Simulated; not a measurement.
# Au4Se8Na4, r2SCAN: a self-consistent calculation at fixed positions

Program: an electronic-structure code (development build), plane waves with its own PAW datasets. The cell is strained, with displaced atoms. It was generated, and needn't be a real material. It carries a charge of +2 e.

## Input

Lengths are in Å, energies in eV and positions fractional. Keys for the starting density, mixing and convergence are left out.

```yaml
crystal:
  lattice:
    - [6.99564, 0.026003, -0.112605]
    - [0.031147, 8.366791, 0.019536]
    - [-1.872033, 0.008566, 6.74588]
  atoms:
    - { symbol: Au, position: [0.262181, 0.662232, 0.037876] }
    - { symbol: Au, position: [0.790935, 0.141575, 0.524998] }
    - { symbol: Au, position: [0.797003, 0.375282, 0.028058] }
    - { symbol: Au, position: [0.201251, 0.870952, 0.490881] }
    - { symbol: Se, position: [0.415195, 0.813346, 0.270573] }
    - { symbol: Se, position: [0.600663, 0.319917, 0.253325] }
    - { symbol: Se, position: [0.640421, 0.174485, 0.782573] }
    - { symbol: Se, position: [0.434527, 0.667642, 0.743183] }
    - { symbol: Na, position: [0.336654, 0.37886, 0.498032] }
    - { symbol: Na, position: [0.710217, 0.871295, 0.981086] }
    - { symbol: Na, position: [0.711292, 0.646325, 0.544945] }
    - { symbol: Na, position: [0.286836, 0.129039, 0.988954] }
    - { symbol: Se, position: [0.004406, 0.567999, 0.25371] }
    - { symbol: Se, position: [0.022942, 0.09119, 0.26782] }
    - { symbol: Se, position: [0.013682, 0.390976, 0.788797] }
    - { symbol: Se, position: [0.910277, 0.931286, 0.715934] }
kpoints:
  mp_grid: { grid: [3, 2, 3], shift: [0.0, 0.5, 0.0] }
magnetization:
  spin_polarized: false
scf:
  occupations: { method: fermi_dirac }
  lower_state_search: "off"
hamiltonian:
  pseudopotentials: { kind: paw }
  xc: r2scan
total_charge: 2
basis:
  ecutwfc: 500
```

## Result

- Free energy: -102452.7848 eV per cell, -6403.2991 eV per atom (its zero depends on the PAW datasets)
- Energy extrapolated to zero smearing: -102452.6190 eV per cell
- Valence electrons: 238
- k-points at the start of the run: 9
- Spin: not polarised

Electrons near each atom are the smooth valence density's integral over a sphere (radii in Å: Au 1.40, Se 1.40, Na 1.40). The spheres may overlap, only waves up to 11 Å⁻¹ are summed, and the values aren't ionic charges.

| Atom | Electrons |
|---|---|
| Au 1 | 17.95 |
| Au 2 | 18.07 |
| Au 3 | 17.96 |
| Au 4 | 17.75 |
| Se 5 | 15.41 |
| Se 6 | 15.06 |
| Se 7 | 15.12 |
| Se 8 | 14.90 |
| Na 9 | 8.20 |
| Na 10 | 8.28 |
| Na 11 | 8.29 |
| Na 12 | 8.19 |
| Se 13 | 14.85 |
| Se 14 | 14.85 |
| Se 15 | 14.79 |
| Se 16 | 15.15 |

Long-wave Fourier components of the smooth valence density, as the integral over the cell of the density times exp(-iG·r), in electrons:

| h k l | d, Å | Re | Im |
|---|---|---|---|
| 0 1 0 | 8.367 | 1.73 | -2.64 |
| 0 0 1 | 6.715 | -1.67 | -2.46 |
| 1 0 0 | 6.711 | 12.0 | 11.1 |
| 1 0 -1 | 5.605 | 15.6 | 2.40 |
| 1 1 0 | 5.256 | 55.1 | -7.69 |
| 0 1 1 | 5.249 | -21.4 | 2.56 |
| 0 1 -1 | 5.225 | -27.1 | -12.4 |
| 1 -1 0 | 5.213 | -42.8 | 17.1 |
| 1 1 -1 | 4.663 | -1.32 | -1.90 |
| 1 -1 -1 | 4.650 | 5.24 | -9.32 |
| 1 0 1 | 4.191 | -21.1 | -1.46 |
| 0 2 0 | 4.183 | -19.1 | 0.74 |
| 1 1 1 | 3.759 | -33.5 | -10.7 |
| 1 -1 1 | 3.735 | -45.5 | 14.5 |

This state isn't known to be the ground state.
